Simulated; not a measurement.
# PtCoF6, r2SCAN +U: a self-consistent calculation at fixed positions

Program: an electronic-structure code (development build), plane waves with its own PAW datasets. The cell matches entry 1536613 of the Crystallography Open Database, at 1.035 times its volume per atom.

## Input

Lengths are in Å, energies in eV and positions fractional. Keys for the starting density, mixing and convergence are left out.

```yaml
crystal:
  lattice:
    - [2.52916518, 1.46021857, 4.65703277]
    - [-2.52916518, 1.46021857, 4.65703277]
    - [0.0, -2.92042703, 4.65703277]
  atoms:
    - { symbol: Pt, position: [0.0, 0.0, 0.0] }
    - { symbol: Co, position: [0.5, 0.5, 0.5] }
    - { symbol: F, position: [0.236, 0.64, 0.875] }
    - { symbol: F, position: [0.875, 0.236, 0.64] }
    - { symbol: F, position: [0.64, 0.875, 0.236] }
    - { symbol: F, position: [0.764, 0.36, 0.125] }
    - { symbol: F, position: [0.125, 0.764, 0.36] }
    - { symbol: F, position: [0.36, 0.125, 0.764] }
kpoints:
  mp_grid: { grid: [4, 4, 4], shift: [0.0, 0.0, 0.0] }
magnetization:
  spin_polarized: true
scf:
  occupations: { method: methfessel_paxton, width: 0.0239 }
hamiltonian:
  pseudopotentials: { kind: paw }
  xc: r2scan
  hubbard:
    projectors: all-electron-ortho-atomic
    sites: [{ species: Co, l: d, u_eff: 2.3 }]
basis:
  ecutwfc: 500
```

## Result

- Free energy: -22523.6482 eV per cell, -2815.4560 eV per atom (its zero depends on the PAW datasets)
- Energy extrapolated to zero smearing: -22523.6482 eV per cell
- Valence electrons: 77
- k-points at the start of the run: 14
- Spin: collinear
- Total spin moment of the cell: about 3.0 μB

Electrons near each atom are the smooth valence density's integral over a sphere (radii in Å: Pt 1.40, Co 1.39, F 0.96). The spheres may overlap, only waves up to 11 Å⁻¹ are summed, and the values aren't ionic charges. The spin moments are the program's own, from other spheres that don't overlap.

| Atom | Electrons | Spin moment, μB |
|---|---|---|
| Pt 1 | 17.79 | 0.03 |
| Co 2 | 16.41 | 2.63 |
| F 3 | 6.78 | 0.02 |
| F 4 | 6.78 | 0.02 |
| F 5 | 6.78 | 0.02 |
| F 6 | 6.78 | 0.02 |
| F 7 | 6.78 | 0.02 |
| F 8 | 6.78 | 0.02 |

Eigenvalues of the Hubbard occupation matrices (spin up; spin down):

- Co 2 3d: 0.98 0.98 1.00 1.00 1.00; 0.04 0.08 0.08 0.99 0.99

Long-wave Fourier components of the smooth valence density, as its integral over the cell times exp(-iG·r), in electrons:

| h k l | d, Å | Re | Im |
|---|---|---|---|
| 1 1 1 | 4.657 | -0.26 | 0.00 |
| 0 0 1 | 4.180 | 1.19 | 0.00 |
| 0 1 0 | 4.180 | 1.19 | 0.00 |
| 1 0 0 | 4.180 | 1.19 | 0.00 |
| 1 1 0 | 3.711 | 31.5 | 0.00 |
| 0 1 1 | 3.711 | 31.5 | 0.00 |
| 1 0 1 | 3.711 | 31.5 | 0.00 |
| 2 1 1 | 2.731 | 16.5 | 0.00 |
| 1 2 1 | 2.731 | 16.5 | 0.00 |
| 1 1 2 | 2.731 | 16.5 | 0.00 |
| 1 -1 0 | 2.529 | 6.74 | 0.00 |
| 0 1 -1 | 2.529 | 6.74 | 0.00 |
| 1 0 -1 | 2.529 | 6.74 | 0.00 |
| 2 1 2 | 2.356 | -4.06 | 0.00 |

This state isn't known to be the ground state.
